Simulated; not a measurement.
# Mn4Te4Ni4S4, PBE: a self-consistent calculation at fixed positions

Program: an electronic-structure code (development build), plane waves with its own PAW datasets. The cell is a known structure type with other elements put in, then strained and with its atoms displaced. It was generated, and needn't be a real material.

## Input

Lengths are in Å, energies in eV and positions fractional. Keys for the starting density, mixing and convergence are left out.

```yaml
crystal:
  lattice:
    - [6.092957, -0.058396, -0.017273]
    - [-0.069846, 7.150053, -0.072831]
    - [-0.635678, -0.06382, 6.97252]
  atoms:
    - { symbol: Mn, position: [0.355362, 0.035085, 0.219105] }
    - { symbol: Mn, position: [0.667788, 0.55031, 0.27861] }
    - { symbol: Mn, position: [0.651902, 0.977786, 0.772693] }
    - { symbol: Mn, position: [0.335305, 0.473356, 0.718627] }
    - { symbol: Te, position: [0.127759, 0.397633, 0.279086] }
    - { symbol: Te, position: [0.859527, 0.901426, 0.214826] }
    - { symbol: Te, position: [0.874845, 0.60287, 0.720391] }
    - { symbol: Te, position: [0.13554, 0.09531, 0.782535] }
    - { symbol: Ni, position: [0.067015, 0.672286, 0.03963] }
    - { symbol: Ni, position: [0.934551, 0.154073, 0.43494] }
    - { symbol: Ni, position: [0.951853, 0.334723, 0.969781] }
    - { symbol: Ni, position: [0.06322, 0.83956, 0.54998] }
    - { symbol: S, position: [0.603132, 0.253997, 0.016478] }
    - { symbol: S, position: [0.403859, 0.772922, 0.492204] }
    - { symbol: S, position: [0.410043, 0.70848, 0.021037] }
    - { symbol: S, position: [0.581372, 0.225381, 0.494965] }
kpoints:
  mp_grid: { grid: [3, 3, 3], shift: [0.0, 0.0, 0.0] }
magnetization:
  spin_polarized: false
scf:
  occupations: { method: fermi_dirac }
  lower_state_search: "off"
hamiltonian:
  pseudopotentials: { kind: paw }
  xc: pbe
basis:
  ecutwfc: 420
```

## Result

- Free energy: -70475.1841 eV per cell, -4404.6990 eV per atom (its zero depends on the PAW datasets)
- Energy extrapolated to zero smearing: -70474.6783 eV per cell
- Valence electrons: 220
- k-points at the start of the run: 14
- Spin: not polarised

Electrons near each atom are the smooth valence density's integral over a sphere (radii in Å: Mn 1.40, Te 1.40, Ni 1.38, S 1.32). The spheres may overlap, only waves up to 11 Å⁻¹ are summed, and the values aren't ionic charges.

| Atom | Electrons |
|---|---|
| Mn 1 | 13.98 |
| Mn 2 | 13.97 |
| Mn 3 | 13.92 |
| Mn 4 | 13.90 |
| Te 5 | 14.19 |
| Te 6 | 14.19 |
| Te 7 | 14.15 |
| Te 8 | 14.13 |
| Ni 9 | 17.96 |
| Ni 10 | 17.86 |
| Ni 11 | 17.88 |
| Ni 12 | 17.91 |
| S 13 | 5.21 |
| S 14 | 5.23 |
| S 15 | 5.31 |
| S 16 | 5.19 |

Long-wave Fourier components of the smooth valence density, as its integral over the cell times exp(-iG·r), in electrons:

| h k l | d, Å | Re | Im |
|---|---|---|---|
| 0 1 0 | 7.148 | 3.18 | 1.74 |
| 0 0 1 | 6.970 | 1.57 | -3.99 |
| 1 0 0 | 6.065 | 52.7 | -1.07 |
| 0 1 -1 | 5.042 | -14.9 | -0.81 |
| 0 1 1 | 4.940 | -19.9 | -1.69 |
| 1 0 -1 | 4.804 | -2.47 | -0.91 |
| 1 -1 0 | 4.674 | -0.76 | 2.29 |
| 1 1 0 | 4.577 | -2.72 | 2.58 |
| 1 0 1 | 4.376 | 6.24 | -1.32 |
| 1 -1 -1 | 3.992 | -22.5 | 2.05 |
| 1 1 -1 | 3.982 | -13.3 | -1.66 |
| 1 -1 1 | 3.780 | -28.8 | 0.76 |
| 1 1 1 | 3.687 | -37.2 | 0.30 |
| 0 2 0 | 3.574 | 15.0 | -6.01 |

This state isn't known to be the ground state.
